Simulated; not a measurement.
# CsNbO3, a composed functional: a self-consistent calculation at fixed positions

Program: an electronic-structure code (development build), plane waves with its own PAW datasets. The cell is a known structure type with other elements put in, at an estimated volume. It was generated, and needn't be a real material.

## Input

Lengths are in Å, energies in eV and positions fractional. Keys for the starting density, mixing and convergence are left out.

```yaml
crystal:
  lattice:
    - [-4.105307, 0.0, 0.0]
    - [0.0, -2.994139, 3.015552]
    - [0.0, 2.994139, 3.015552]
  atoms:
    - { symbol: Cs, position: [0.0, 0.0, 0.0] }
    - { symbol: Nb, position: [0.5, 0.5206, 0.5206] }
    - { symbol: O, position: [0.0, 0.4644, 0.4644] }
    - { symbol: O, position: [0.5, 0.9632, 0.4906] }
    - { symbol: O, position: [0.5, 0.4906, 0.9632] }
kpoints:
  mp_grid: { grid: [5, 4, 4], shift: [0.0, 0.5, 0.5] }
magnetization:
  spin_polarized: false
scf:
  occupations: { method: gaussian, width: 0.1539 }
  lower_state_search: "off"
hamiltonian:
  pseudopotentials: { kind: paw }
  xc: { exchange: r2scan, correlation: pbe }
basis:
  ecutwfc: 500
```

## Result

- Free energy: -11959.2791 eV per cell, -2391.8558 eV per atom (its zero depends on the PAW datasets)
- Energy extrapolated to zero smearing: -11959.2791 eV per cell
- Valence electrons: 40
- k-points at the start of the run: 18
- Spin: not polarised

Electrons near each atom are the smooth valence density's integral over a sphere (radii in Å: Cs 1.40, Nb 1.40, O 0.95). The spheres may overlap, only waves up to 11 Å⁻¹ are summed, and the values aren't ionic charges.

| Atom | Electrons |
|---|---|
| Cs 1 | 6.82 |
| Nb 2 | 11.64 |
| O 3 | 5.73 |
| O 4 | 5.74 |
| O 5 | 5.74 |

Long-wave Fourier components of the smooth valence density, as the integral over the cell of the density times exp(-iG·r), in electrons:

| h k l | d, Å | Re | Im |
|---|---|---|---|
| 0 0 1 | 4.249 | -8.90 | 0.92 |
| 0 1 0 | 4.249 | -8.90 | 0.92 |
| 1 0 0 | 4.105 | -8.84 | 0.00 |
| 0 1 1 | 3.016 | 4.80 | -2.44 |
| 0 1 -1 | 2.994 | 5.13 | 0.00 |
| 1 0 1 | 2.953 | 5.00 | -2.65 |
| 1 0 -1 | 2.953 | 5.00 | 2.65 |
| 1 1 0 | 2.953 | 5.00 | -2.65 |
| 1 -1 0 | 2.953 | 5.00 | 2.65 |
| 1 1 1 | 2.430 | 7.52 | 5.26 |
| 1 -1 -1 | 2.430 | 7.52 | -5.26 |
| 1 1 -1 | 2.419 | 7.89 | 0.00 |
| 1 -1 1 | 2.419 | 7.89 | 0.00 |
| 0 0 2 | 2.125 | 14.1 | 2.29 |

This state isn't known to be the ground state.
